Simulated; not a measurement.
# Sb6Y8, r2SCAN: a self-consistent calculation at fixed positions

Program: an electronic-structure code (development build), plane waves with its own PAW datasets. The cell is a known structure type with other elements put in, then strained and with its atoms displaced. It was generated, and needn't be a real material.

## Input

Lengths are in Å, energies in eV and positions fractional. Keys for the starting density, mixing and convergence are left out.

```yaml
crystal:
  lattice:
    - [-4.564832, 4.483711, 4.536442]
    - [4.632661, -4.554487, 4.675047]
    - [4.690815, 4.68047, -4.607218]
  atoms:
    - { symbol: Sb, position: [0.277961, 0.647591, 0.371166] }
    - { symbol: Sb, position: [0.385921, 0.266587, 0.623397] }
    - { symbol: Sb, position: [0.778901, 0.906501, 0.151357] }
    - { symbol: Sb, position: [0.131768, 0.771879, 0.870311] }
    - { symbol: Sb, position: [0.595722, 0.366858, 0.276402] }
    - { symbol: Sb, position: [0.914173, 0.172968, 0.783406] }
    - { symbol: "Y", position: [0.149428, 0.15436, 0.150153] }
    - { symbol: "Y", position: [0.843956, 0.467765, 0.996804] }
    - { symbol: "Y", position: [0.525785, 0.019983, 0.360463] }
    - { symbol: "Y", position: [0.972861, 0.81112, 0.473006] }
    - { symbol: "Y", position: [0.331144, 0.476287, 0.984355] }
    - { symbol: "Y", position: [0.630339, 0.65145, 0.615104] }
    - { symbol: "Y", position: [0.010542, 0.35149, 0.513234] }
    - { symbol: "Y", position: [0.492077, 0.982505, 0.826544] }
kpoints:
  mp_grid: { grid: [3, 3, 3], shift: [0.0, 0.5, 0.0] }
magnetization:
  spin_polarized: false
scf:
  occupations: { method: fermi_dirac }
  lower_state_search: "off"
hamiltonian:
  pseudopotentials: { kind: paw }
  xc: r2scan
basis:
  ecutwfc: 500
```

## Result

- Free energy: -69886.7767 eV per cell, -4991.9126 eV per atom (its zero depends on the PAW datasets)
- Energy extrapolated to zero smearing: -69886.5649 eV per cell
- Valence electrons: 178
- k-points at the start of the run: 14
- Spin: not polarised

Electrons near each atom are the smooth valence density's integral over a sphere (radii in Å: Sb 1.40, Y 1.40). The spheres may overlap, only waves up to 11 Å⁻¹ are summed, and the values aren't ionic charges.

| Atom | Electrons |
|---|---|
| Sb 1 | 13.36 |
| Sb 2 | 13.28 |
| Sb 3 | 13.28 |
| Sb 4 | 13.27 |
| Sb 5 | 13.37 |
| Sb 6 | 13.42 |
| Y 7 | 8.93 |
| Y 8 | 8.87 |
| Y 9 | 8.88 |
| Y 10 | 8.84 |
| Y 11 | 8.90 |
| Y 12 | 8.98 |
| Y 13 | 8.87 |
| Y 14 | 8.84 |

Long-wave Fourier components of the smooth valence density, as the integral over the cell of the density times exp(-iG·r), in electrons:

| h k l | d, Å | Re | Im |
|---|---|---|---|
| 0 0 1 | 6.625 | -4.25 | -1.58 |
| 0 1 0 | 6.601 | -1.19 | -6.00 |
| 0 1 -1 | 6.547 | 1.92 | -1.65 |
| 1 0 -1 | 6.503 | 5.32 | -5.91 |
| 1 -1 0 | 6.446 | 1.38 | 3.17 |
| 1 0 0 | 6.444 | -0.75 | -3.28 |
| 1 -1 -1 | 4.660 | -1.38 | 8.18 |
| 1 1 -1 | 4.605 | -7.11 | 0.01 |
| 1 -1 1 | 4.580 | -2.30 | -2.27 |
| 0 1 1 | 3.831 | 10.5 | 5.36 |
| 1 0 -2 | 3.813 | -1.25 | -12.5 |
| 0 1 -2 | 3.799 | -1.50 | 13.7 |
| 0 2 -1 | 3.785 | 9.21 | 24.2 |
| 1 1 -2 | 3.783 | -6.85 | -27.1 |

This state isn't known to be the ground state.
